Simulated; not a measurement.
# F6CoTi, r2SCAN: a self-consistent calculation at fixed positions

Program: an electronic-structure code (development build), plane waves with its own PAW datasets. The cell is a known structure type with other elements put in, at an estimated volume. It was generated, and needn't be a real material.

## Input

Lengths are in Å, energies in eV and positions fractional. Keys for the starting density, mixing and convergence are left out.

```yaml
crystal:
  lattice:
    - [0.0, 4.04025074, 4.04025074]
    - [4.04025074, 0.0, 4.04025074]
    - [4.04025074, 4.04025074, 0.0]
  atoms:
    - { symbol: F, position: [0.24575, 0.75425, 0.24575] }
    - { symbol: F, position: [0.24575, 0.75425, 0.75425] }
    - { symbol: F, position: [0.75425, 0.24575, 0.75425] }
    - { symbol: F, position: [0.75425, 0.24575, 0.24575] }
    - { symbol: F, position: [0.24575, 0.24575, 0.75425] }
    - { symbol: F, position: [0.75425, 0.75425, 0.24575] }
    - { symbol: Co, position: [0.0, 0.0, 0.0] }
    - { symbol: Ti, position: [0.5, 0.5, 0.5] }
kpoints:
  mp_grid: { grid: [4, 4, 4], shift: [0.0, 0.0, 0.0] }
magnetization:
  spin_polarized: false
scf:
  occupations: { method: fermi_dirac, width: 0.0223 }
  lower_state_search: "off"
hamiltonian:
  pseudopotentials: { kind: paw }
  xc: r2scan
basis:
  ecutwfc: 500
```

## Result

- Free energy: -12498.7783 eV per cell, -1562.3473 eV per atom (its zero depends on the PAW datasets)
- Energy extrapolated to zero smearing: -12498.7648 eV per cell
- Valence electrons: 71
- k-points at the start of the run: 8
- Spin: not polarised

Electrons near each atom are the smooth valence density's integral over a sphere (radii in Å: F 0.96, Co 1.39, Ti 1.40). The spheres may overlap, only waves up to 11 Å⁻¹ are summed, and the values aren't ionic charges.

| Atom | Electrons |
|---|---|
| F 1 | 6.70 |
| F 2 | 6.70 |
| F 3 | 6.70 |
| F 4 | 6.70 |
| F 5 | 6.70 |
| F 6 | 6.70 |
| Co 7 | 16.64 |
| Ti 8 | 10.75 |

Long-wave Fourier components of the smooth valence density, as the integral over the cell of the density times exp(-iG·r), in electrons:

| h k l | d, Å | Re | Im |
|---|---|---|---|
| 0 0 1 | 4.665 | 6.49 | 0.00 |
| 0 1 0 | 4.665 | 6.49 | 0.00 |
| 1 0 0 | 4.665 | 6.49 | 0.00 |
| 1 1 1 | 4.665 | 6.49 | 0.00 |
| 0 1 1 | 4.040 | 34.5 | 0.00 |
| 1 0 1 | 4.040 | 34.5 | 0.00 |
| 1 1 0 | 4.040 | 34.5 | 0.00 |
| 0 1 -1 | 2.857 | 8.14 | 0.00 |
| 1 0 -1 | 2.857 | 8.14 | 0.00 |
| 1 1 2 | 2.857 | 8.14 | 0.00 |
| 1 -1 0 | 2.857 | 8.14 | 0.00 |
| 1 2 1 | 2.857 | 8.14 | 0.00 |
| 2 1 1 | 2.857 | 8.14 | 0.00 |
| 0 1 2 | 2.436 | 4.91 | 0.00 |

This state isn't known to be the ground state. Spin polarisation was switched off, and a magnetic state may lie much lower.
